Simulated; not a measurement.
# ErBaCu2F5, PBE +U: a self-consistent calculation at fixed positions

Program: an electronic-structure code (development build), plane waves with its own PAW datasets. The cell is a known structure type with other elements put in, at an estimated volume. It was generated, and needn't be a real material.

## Input

Lengths are in Å, energies in eV and positions fractional. Keys for the starting density, mixing and convergence are left out.

```yaml
crystal:
  lattice:
    - [4.102988, 0.0, 0.0]
    - [0.0, 4.090108, 0.0]
    - [0.0, 0.0, 7.904685]
  atoms:
    - { symbol: Er, position: [0.0, 0.0, 0.5] }
    - { symbol: Ba, position: [0.0, 0.0, 0.0] }
    - { symbol: Cu, position: [0.5, 0.5, 0.25932] }
    - { symbol: Cu, position: [0.5, 0.5, 0.74068] }
    - { symbol: F, position: [0.5, 0.5, 0.0] }
    - { symbol: F, position: [0.5, 0.0, 0.30546] }
    - { symbol: F, position: [0.5, 0.0, 0.69454] }
    - { symbol: F, position: [0.0, 0.5, 0.30382] }
    - { symbol: F, position: [0.0, 0.5, 0.69618] }
kpoints:
  mp_grid: { grid: [5, 5, 3], shift: [0.5, 0.5, 0.0] }
magnetization:
  spin_polarized: true
scf:
  occupations: { method: cold, width: 0.0301 }
hamiltonian:
  pseudopotentials: { kind: paw }
  xc: pbe
  hubbard:
    projectors: all-electron-ortho-atomic
    sites:
      - { species: Cu, l: d, u_eff: 6.9 }
      - { species: Er, l: f, u_eff: 5.23 }
    double_counting: amf
basis:
  ecutwfc: 420
```

## Result

- Free energy: -35337.5337 eV per cell, -3926.3926 eV per atom (its zero depends on the PAW datasets)
- Energy extrapolated to zero smearing: -35337.5336 eV per cell
- Valence electrons: 105
- k-points at the start of the run: 38 (the crystal's symmetry wasn't imposed)
- Spin: collinear
- Total spin moment of the cell: about 0.5 μB

Electrons near each atom are the smooth valence density's integral over a sphere (radii in Å: Er 1.40, Ba 1.40, Cu 1.40, F 0.96). The spheres may overlap, only waves up to 11 Å⁻¹ are summed, and the values aren't ionic charges. The spin moments are the program's own, from other spheres that don't overlap.

| Atom | Electrons | Spin moment, μB |
|---|---|---|
| Er 1 | 19.94 | 0.01 |
| Ba 2 | 7.33 | 0.07 |
| Cu 3 | 18.71 | 0.01 |
| Cu 4 | 18.71 | 0.01 |
| F 5 | 6.71 | 0.01 |
| F 6 | 6.71 | 0.01 |
| F 7 | 6.71 | 0.01 |
| F 8 | 6.71 | 0.01 |
| F 9 | 6.71 | 0.01 |

Long-wave Fourier components of the smooth valence density, as its integral over the cell times exp(-iG·r), in electrons:

| h k l | d, Å | Re | Im |
|---|---|---|---|
| 0 0 1 | 7.905 | -16.6 | 0.00 |
| 1 0 0 | 4.103 | -16.4 | 0.00 |
| 0 1 0 | 4.090 | -16.4 | 0.00 |
| 0 0 2 | 3.952 | -22.7 | 0.00 |
| 1 0 1 | 3.642 | -15.6 | 0.00 |
| 1 0 -1 | 3.642 | -15.6 | 0.00 |
| 0 1 1 | 3.633 | -15.9 | 0.00 |
| 0 1 -1 | 3.633 | -15.9 | 0.00 |
| 1 1 0 | 2.897 | 30.2 | 0.00 |
| 1 -1 0 | 2.897 | 30.2 | 0.00 |
| 1 0 2 | 2.846 | 40.2 | 0.00 |
| 1 0 -2 | 2.846 | 40.2 | 0.00 |
| 0 1 2 | 2.842 | 40.4 | 0.00 |
| 0 1 -2 | 2.842 | 40.4 | 0.00 |

This state isn't known to be the ground state. An open f shell has many self-consistent states, and a run often ends in a higher one.
